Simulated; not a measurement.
# V2Rb2Br6, a composed functional: a self-consistent calculation at fixed positions

Program: an electronic-structure code (development build), plane waves with its own PAW datasets. The cell is a slab in vacuum. It was generated, and needn't be a real material.

## Input

Lengths are in Å, energies in eV and positions fractional. Keys for the starting density, mixing and convergence are left out.

```yaml
crystal:
  lattice:
    - [7.546963, 0.0, 0.0]
    - [-3.812798, 9.064482, 0.0]
    - [0.0, 0.0, 20.11087446]
  atoms:
    - { symbol: V, position: [0.823627, 0.635957, 0.5589442] }
    - { symbol: V, position: [0.945695, 0.880014, 0.44293217] }
    - { symbol: Rb, position: [0.295253, 0.59144, 0.425214] }
    - { symbol: Rb, position: [0.578504, 0.165176, 0.46138328] }
    - { symbol: Br, position: [0.077537, 0.169566, 0.46618092] }
    - { symbol: Br, position: [0.663184, 0.837613, 0.53958395] }
    - { symbol: Br, position: [0.464417, 0.428364, 0.57393038] }
    - { symbol: Br, position: [0.803555, 0.586859, 0.42265691] }
    - { symbol: Br, position: [0.963246, 0.425712, 0.57734309] }
    - { symbol: Br, position: [0.175376, 0.840331, 0.5335156] }
kpoints:
  mp_grid: { grid: [3, 2, 1], shift: [0.5, 0.0, 0.0] }
magnetization:
  spin_polarized: false
scf:
  occupations: { method: fermi_dirac }
  lower_state_search: "off"
hamiltonian:
  pseudopotentials: { kind: paw }
  xc: { exchange: { pbe: 0.73, slater: 0.27 }, correlation: pbesol }
efield:
  axis: 3
  dipole_correction: true
  amplitude: -0.247
basis:
  ecutwfc: 420
```

## Result

- Free energy: -28800.5073 eV per cell, -2880.0507 eV per atom (its zero depends on the PAW datasets)
- Energy extrapolated to zero smearing: -28800.1592 eV per cell
- Valence electrons: 86
- k-points at the start of the run: 4
- Spin: not polarised

Electrons near each atom are the smooth valence density's integral over a sphere (radii in Å: V 1.40, Rb 1.40, Br 1.40). The spheres may overlap, only waves up to 11 Å⁻¹ are summed, and the values aren't ionic charges.

| Atom | Electrons |
|---|---|
| V 1 | 11.65 |
| V 2 | 11.70 |
| Rb 3 | 7.42 |
| Rb 4 | 7.41 |
| Br 5 | 6.01 |
| Br 6 | 6.02 |
| Br 7 | 6.00 |
| Br 8 | 6.05 |
| Br 9 | 6.00 |
| Br 10 | 6.05 |

Long-wave Fourier components of the smooth valence density, as the integral over the cell of the density times exp(-iG·r), in electrons:

| h k l | d, Å | Re | Im |
|---|---|---|---|
| 0 0 1 | 20.111 | -78.8 | -0.81 |
| 0 0 2 | 10.055 | 59.4 | 1.52 |
| 0 1 0 | 9.065 | -8.99 | 17.7 |
| 0 1 1 | 8.264 | 7.10 | -21.9 |
| 0 1 -1 | 8.264 | 6.09 | -10.4 |
| 1 -1 0 | 6.978 | 12.8 | -14.5 |
| 1 0 0 | 6.957 | 14.6 | 13.4 |
| 0 1 2 | 6.733 | -0.41 | 22.5 |
| 0 1 -2 | 6.733 | -0.51 | 1.78 |
| 0 0 3 | 6.704 | -33.8 | -2.05 |
| 1 -1 1 | 6.593 | -9.83 | 11.9 |
| 1 -1 -1 | 6.593 | -13.9 | 14.9 |
| 1 0 1 | 6.574 | -16.2 | -14.0 |
| 1 0 -1 | 6.574 | -10.7 | -10.5 |

This state isn't known to be the ground state.
